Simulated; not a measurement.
# Sr2F8Pd2, RPBE with spin-orbit coupling: a self-consistent calculation at fixed positions

Program: an electronic-structure code (development build), plane waves with its own PAW datasets. The cell is a known structure type with other elements put in, at an estimated volume. It was generated, and needn't be a real material.

## Input

Lengths are in Å, energies in eV and positions fractional. Keys for the starting density, mixing and convergence are left out.

```yaml
crystal:
  lattice:
    - [0.0, 5.598668, 0.0]
    - [5.598668, 0.0, 0.0]
    - [2.799334, 2.799334, -5.29408]
  atoms:
    - { symbol: Sr, position: [0.25, 0.25, 0.5] }
    - { symbol: Sr, position: [0.75, 0.75, 0.5] }
    - { symbol: F, position: [0.7878, 0.2878, 0.754] }
    - { symbol: F, position: [0.2878, 0.4582, 0.754] }
    - { symbol: F, position: [0.4582, 0.9582, 0.754] }
    - { symbol: F, position: [0.9582, 0.7878, 0.754] }
    - { symbol: F, position: [0.7122, 0.5418, 0.246] }
    - { symbol: F, position: [0.2122, 0.7122, 0.246] }
    - { symbol: F, position: [0.0418, 0.2122, 0.246] }
    - { symbol: F, position: [0.5418, 0.0418, 0.246] }
    - { symbol: Pd, position: [0.5, 0.0, 0.0] }
    - { symbol: Pd, position: [0.0, 0.5, 0.0] }
kpoints:
  mp_grid: { grid: [4, 4, 4], shift: [0.0, 0.0, 0.5] }
magnetization:
  noncollinear: true
  spin_orbit: true
scf:
  occupations: { method: gaussian, width: 0.0245 }
hamiltonian:
  pseudopotentials: { kind: paw_fr }
  xc: rpbe
basis:
  ecutwfc: 420
```

## Result

- Free energy: -27557.8435 eV per cell, -2296.4870 eV per atom (its zero depends on the PAW datasets)
- Energy extrapolated to zero smearing: -27557.8435 eV per cell
- Valence electrons: 112
- k-points at the start of the run: 11
- Spin: spinor wavefunctions, with every site's spin moment under 0.01 μB

Electrons near each atom are the smooth valence density's integral over a sphere (radii in Å: Sr 1.40, F 0.96, Pd 1.40). The spheres may overlap, only waves up to 11 Å⁻¹ are summed, and the values aren't ionic charges.

| Atom | Electrons |
|---|---|
| Sr 1 | 8.08 |
| Sr 2 | 8.08 |
| F 3 | 6.81 |
| F 4 | 6.81 |
| F 5 | 6.81 |
| F 6 | 6.81 |
| F 7 | 6.81 |
| F 8 | 6.81 |
| F 9 | 6.81 |
| F 10 | 6.81 |
| Pd 11 | 18.44 |
| Pd 12 | 18.44 |

Long-wave Fourier components of the smooth valence density, as its integral over the cell times exp(-iG·r), in electrons:

| h k l | d, Å | Re | Im |
|---|---|---|---|
| 0 0 1 | 5.294 | 17.3 | 0.00 |
| 1 1 1 | 3.959 | -28.0 | 0.00 |
| 1 -1 0 | 3.959 | -28.0 | 0.00 |
| 1 1 0 | 3.170 | -34.4 | 0.00 |
| 1 1 2 | 3.170 | -34.4 | 0.00 |
| 1 -1 1 | 3.170 | -34.4 | 0.00 |
| 1 -1 -1 | 3.170 | -34.4 | 0.00 |
| 0 2 1 | 2.799 | 9.96 | 0.00 |
| 2 0 1 | 2.799 | 9.96 | 0.00 |
| 0 0 2 | 2.647 | -11.8 | 0.00 |
| 0 2 0 | 2.475 | 11.6 | 0.00 |
| 0 2 2 | 2.475 | 11.6 | 0.00 |
| 2 0 0 | 2.475 | 11.6 | 0.00 |
| 2 0 2 | 2.475 | 11.6 | 0.00 |

This state isn't known to be the ground state.
